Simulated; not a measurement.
# Au, r2SCAN: a self-consistent calculation at fixed positions

Program: an electronic-structure code (development build), plane waves with its own PAW datasets. The cell is a known structure type with other elements put in, then strained and with its atoms displaced. It was generated, and needn't be a real material.

## Input

Lengths are in Å, energies in eV and positions fractional. Keys for the starting density, mixing and convergence are left out.

```yaml
crystal:
  lattice:
    - [-0.001004, 2.023181, 2.020558]
    - [2.0209, -0.000582, 2.020135]
    - [2.023723, 2.025582, -0.003405]
  atoms:
    - { symbol: Au, position: [0.033407, 0.00931, 0.967118] }
kpoints:
  mp_grid: { grid: [8, 8, 8], shift: [0.0, 0.0, 0.5] }
magnetization:
  spin_polarized: false
scf:
  occupations: { method: fermi_dirac }
  lower_state_search: "off"
hamiltonian:
  pseudopotentials: { kind: paw }
  xc: r2scan
basis:
  ecutwfc: 500
```

## Result

- Free energy: -13163.4826 eV per cell, -13163.4826 eV per atom (its zero depends on the PAW datasets)
- Energy extrapolated to zero smearing: -13163.4783 eV per cell
- Valence electrons: 19
- k-points at the start of the run: 256
- Spin: not polarised

Electrons near each atom are the smooth valence density's integral over a sphere (radii in Å: Au 1.40). The spheres may overlap, only waves up to 11 Å⁻¹ are summed, and the values aren't ionic charges.

| Atom | Electrons |
|---|---|
| Au 1 | 17.94 |

Long-wave Fourier components of the smooth valence density, as its integral over the cell times exp(-iG·r), in electrons:

| h k l | d, Å | Re | Im |
|---|---|---|---|
| 0 0 1 | 2.340 | 8.76 | 1.84 |
| 1 0 0 | 2.336 | 8.74 | -1.86 |
| 0 1 0 | 2.335 | 8.91 | -0.52 |
| 1 1 1 | 2.334 | 8.91 | -0.55 |
| 1 0 1 | 2.025 | 7.23 | -0.02 |
| 0 1 1 | 2.023 | 7.14 | 1.06 |
| 1 1 0 | 2.022 | 6.96 | -1.91 |
| 0 1 -1 | 1.432 | 3.19 | -0.87 |
| 1 1 2 | 1.432 | 3.27 | 0.48 |
| 1 0 -1 | 1.431 | 3.02 | -1.34 |
| 1 -1 0 | 1.430 | 3.26 | -0.50 |
| 2 1 1 | 1.430 | 3.17 | -0.88 |
| 1 2 1 | 1.429 | 3.26 | -0.39 |
| 1 0 2 | 1.222 | 1.80 | 0.37 |

This state isn't known to be the ground state.
